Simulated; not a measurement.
# Bi2CdSnTe4, PBE: a self-consistent calculation at fixed positions

Program: an electronic-structure code (development build), plane waves with its own PAW datasets. The cell is a known structure type with other elements put in, at an estimated volume. It was generated, and needn't be a real material.

## Input

Lengths are in Å, energies in eV and positions fractional. Keys for the starting density, mixing and convergence are left out.

```yaml
crystal:
  lattice:
    - [-4.222533, 4.222533, 3.617145]
    - [4.222533, -4.222533, 3.617145]
    - [4.222533, 4.222533, -3.617145]
  atoms:
    - { symbol: Bi, position: [0.5, 0.0, 0.5] }
    - { symbol: Bi, position: [0.0, 0.5, 0.5] }
    - { symbol: Cd, position: [0.5, 0.5, 0.0] }
    - { symbol: Sn, position: [0.0, 0.0, 0.0] }
    - { symbol: Te, position: [0.42166, 0.42166, 0.36418] }
    - { symbol: Te, position: [0.57834, 0.94252, 0.0] }
    - { symbol: Te, position: [0.05748, 0.05748, 0.63582] }
    - { symbol: Te, position: [0.94252, 0.57834, 0.0] }
kpoints:
  mp_grid: { grid: [4, 4, 3], shift: [0.5, 0.5, 0.5] }
magnetization:
  spin_polarized: false
scf:
  occupations: { method: fermi_dirac }
  lower_state_search: "off"
hamiltonian:
  pseudopotentials: { kind: paw }
  xc: pbe
basis:
  ecutwfc: 420
```

## Result

- Free energy: -66991.5885 eV per cell, -8373.9486 eV per atom (its zero depends on the PAW datasets)
- Energy extrapolated to zero smearing: -66991.4985 eV per cell
- Valence electrons: 128
- k-points at the start of the run: 16
- Spin: not polarised

Electrons near each atom are the smooth valence density's integral over a sphere (radii in Å: Bi 1.40, Cd 1.40, Sn 1.40, Te 1.40). The spheres may overlap, only waves up to 11 Å⁻¹ are summed, and the values aren't ionic charges.

| Atom | Electrons |
|---|---|
| Bi 1 | 12.62 |
| Bi 2 | 12.62 |
| Cd 3 | 18.72 |
| Sn 4 | 12.28 |
| Te 5 | 14.06 |
| Te 6 | 14.06 |
| Te 7 | 14.06 |
| Te 8 | 14.06 |

Long-wave Fourier components of the smooth valence density, as its integral over the cell times exp(-iG·r), in electrons:

| h k l | d, Å | Re | Im |
|---|---|---|---|
| 1 -1 0 | 5.972 | 14.2 | 0.00 |
| 0 0 1 | 5.972 | 14.2 | 0.00 |
| 0 1 0 | 5.494 | -4.53 | 0.00 |
| 0 1 -1 | 5.494 | -4.53 | 0.00 |
| 1 0 0 | 5.494 | -4.53 | 0.00 |
| 1 0 -1 | 5.494 | -4.53 | 0.00 |
| 1 -1 -1 | 4.223 | 15.9 | 0.00 |
| 1 -1 1 | 4.223 | 15.9 | 0.00 |
| 1 1 -1 | 3.617 | -0.09 | 0.00 |
| 0 1 1 | 3.348 | -6.25 | 28.1 |
| 1 -2 0 | 3.348 | -6.25 | 28.1 |
| 1 -2 1 | 3.348 | -6.25 | 28.1 |
| 2 -1 0 | 3.348 | -6.25 | -28.1 |
| 2 -1 -1 | 3.348 | -6.25 | -28.1 |

This state isn't known to be the ground state.
